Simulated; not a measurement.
# Be2Cu, a composed functional: a self-consistent calculation at fixed positions

Program: an electronic-structure code (development build), plane waves with its own PAW datasets. The cell is a crystal's, with a point defect. It was generated, and needn't be a real material.

## Input

Lengths are in Å, energies in eV and positions fractional. Keys for the starting density, mixing and convergence are left out.

```yaml
crystal:
  lattice:
    - [5.404624, 0.000149, -0.005437]
    - [7.4e-05, 2.698509, 0.001306]
    - [-0.002718, 0.001306, 2.695568]
  atoms:
    - { symbol: Be, position: [0.983008, 0.003153, 0.05037] }
    - { symbol: Be, position: [0.474567, 0.054879, 0.05043] }
    - { symbol: Cu, position: [0.244717, 0.523242, 0.512006] }
kpoints:
  mp_grid: { grid: [2, 5, 5], shift: [0, 0, 0] }
magnetization:
  spin_polarized: false
scf:
  occupations: { method: gaussian, width: 0.1992 }
hamiltonian:
  pseudopotentials: { kind: paw }
  xc: { exchange: pbe, correlation: pbe, exx: { coeff: 0.22 } }
basis:
  ecutwfc: 420
```

## Result

The hybrid ran on the mesh above. Its free energy and density were then corrected to a 4×7×7 mesh, by adding the change that a PBE run showed between the two meshes.

- Free energy: -6808.4785 eV per cell, -2269.4928 eV per atom (its zero depends on the PAW datasets)
- Valence electrons: 23
- k-points at the start of the run: 26
- Spin: not polarised

Electrons near each atom are the smooth valence density's integral over a sphere (radii in Å: Be 1.31, Cu 1.40). The spheres may overlap, only waves up to 11 Å⁻¹ are summed, and the values aren't ionic charges.

| Atom | Electrons |
|---|---|
| Be 1 | 1.63 |
| Be 2 | 1.78 |
| Cu 3 | 19.07 |

Long-wave Fourier components of the smooth valence density, as the integral over the cell of the density times exp(-iG·r), in electrons:

| h k l | d, Å | Re | Im |
|---|---|---|---|
| 1 0 0 | 5.405 | 0.57 | -17.5 |
| 2 0 0 | 2.702 | -13.1 | -0.72 |
| 0 1 0 | 2.699 | -13.1 | 1.90 |
| 0 0 1 | 2.696 | -13.2 | 0.82 |
| 1 1 0 | 2.414 | 1.44 | 12.8 |
| 1 -1 0 | 2.414 | -2.25 | 12.5 |
| 1 0 -1 | 2.414 | -1.33 | 12.8 |
| 1 0 1 | 2.410 | 0.49 | 12.8 |
| 2 0 -1 | 1.910 | 10.8 | 1.55 |
| 2 1 0 | 1.909 | 10.9 | -0.87 |
| 2 -1 0 | 1.909 | 10.6 | 2.29 |
| 0 1 1 | 1.908 | 10.6 | -2.37 |
| 2 0 1 | 1.907 | 10.9 | -0.10 |
| 0 1 -1 | 1.906 | 10.8 | -0.77 |

This state isn't known to be the ground state.
